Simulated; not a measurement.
# F6Cs2Cu, PBE: a self-consistent calculation at fixed positions

Program: an electronic-structure code (development build), plane waves with its own PAW datasets. The cell is strained, with displaced atoms. It was generated, and needn't be a real material.

## Input

Lengths are in Å, energies in eV and positions fractional. Keys for the starting density, mixing and convergence are left out.

```yaml
crystal:
  lattice:
    - [-3.001956, 3.235524, 4.090186]
    - [3.349465, -3.068809, 4.218114]
    - [3.060916, 3.127769, -3.972221]
  atoms:
    - { symbol: F, position: [0.201641, 0.20994, 0.969349] }
    - { symbol: F, position: [0.801975, 0.804541, 5.5e-05] }
    - { symbol: F, position: [0.182079, 0.212718, 0.386316] }
    - { symbol: F, position: [0.201988, 0.829484, 0.010801] }
    - { symbol: F, position: [0.790704, 0.790955, 0.602998] }
    - { symbol: F, position: [0.815036, 0.195938, 0.990459] }
    - { symbol: Cs, position: [0.761801, 0.260533, 0.507024] }
    - { symbol: Cs, position: [0.222283, 0.718629, 0.483786] }
    - { symbol: Cu, position: [0.993362, 0.959695, 0.960099] }
kpoints:
  mp_grid: { grid: [4, 4, 4], shift: [0.5, 0.0, 0.0] }
magnetization:
  spin_polarized: false
scf:
  occupations: { method: fermi_dirac }
  lower_state_search: "off"
hamiltonian:
  pseudopotentials: { kind: paw }
  xc: pbe
basis:
  ecutwfc: 420
```

## Result

- Free energy: -22814.9455 eV per cell, -2534.9939 eV per atom (its zero depends on the PAW datasets)
- Energy extrapolated to zero smearing: -22814.8454 eV per cell
- Valence electrons: 79
- k-points at the start of the run: 32
- Spin: not polarised

Electrons near each atom are the smooth valence density's integral over a sphere (radii in Å: F 0.96, Cs 1.40, Cu 1.40). The spheres may overlap, only waves up to 11 Å⁻¹ are summed, and the values aren't ionic charges.

| Atom | Electrons |
|---|---|
| F 1 | 6.64 |
| F 2 | 6.82 |
| F 3 | 6.65 |
| F 4 | 6.92 |
| F 5 | 6.81 |
| F 6 | 6.66 |
| Cs 7 | 6.71 |
| Cs 8 | 6.70 |
| Cu 9 | 22.74 |

Long-wave Fourier components of the smooth valence density, as its integral over the cell times exp(-iG·r), in electrons:

| h k l | d, Å | Re | Im |
|---|---|---|---|
| 0 1 0 | 5.269 | 27.0 | 3.27 |
| 1 0 0 | 5.138 | 31.1 | 0.82 |
| 0 1 -1 | 4.955 | 29.8 | -0.95 |
| 1 0 -1 | 4.878 | 27.9 | -3.71 |
| 0 0 1 | 4.545 | 20.4 | 4.56 |
| 1 -1 0 | 4.473 | 21.5 | -1.82 |
| 1 1 -1 | 4.142 | 20.3 | 0.43 |
| 1 1 0 | 3.197 | 13.0 | 3.32 |
| 1 -1 -1 | 3.197 | 14.0 | -8.28 |
| 1 -1 1 | 3.179 | 15.8 | 0.87 |
| 0 2 -1 | 3.084 | 13.6 | 6.68 |
| 2 0 -1 | 2.996 | 13.6 | 1.48 |
| 1 1 -2 | 2.942 | 12.8 | -1.51 |
| 0 1 1 | 2.794 | 13.5 | 6.34 |

This state isn't known to be the ground state.
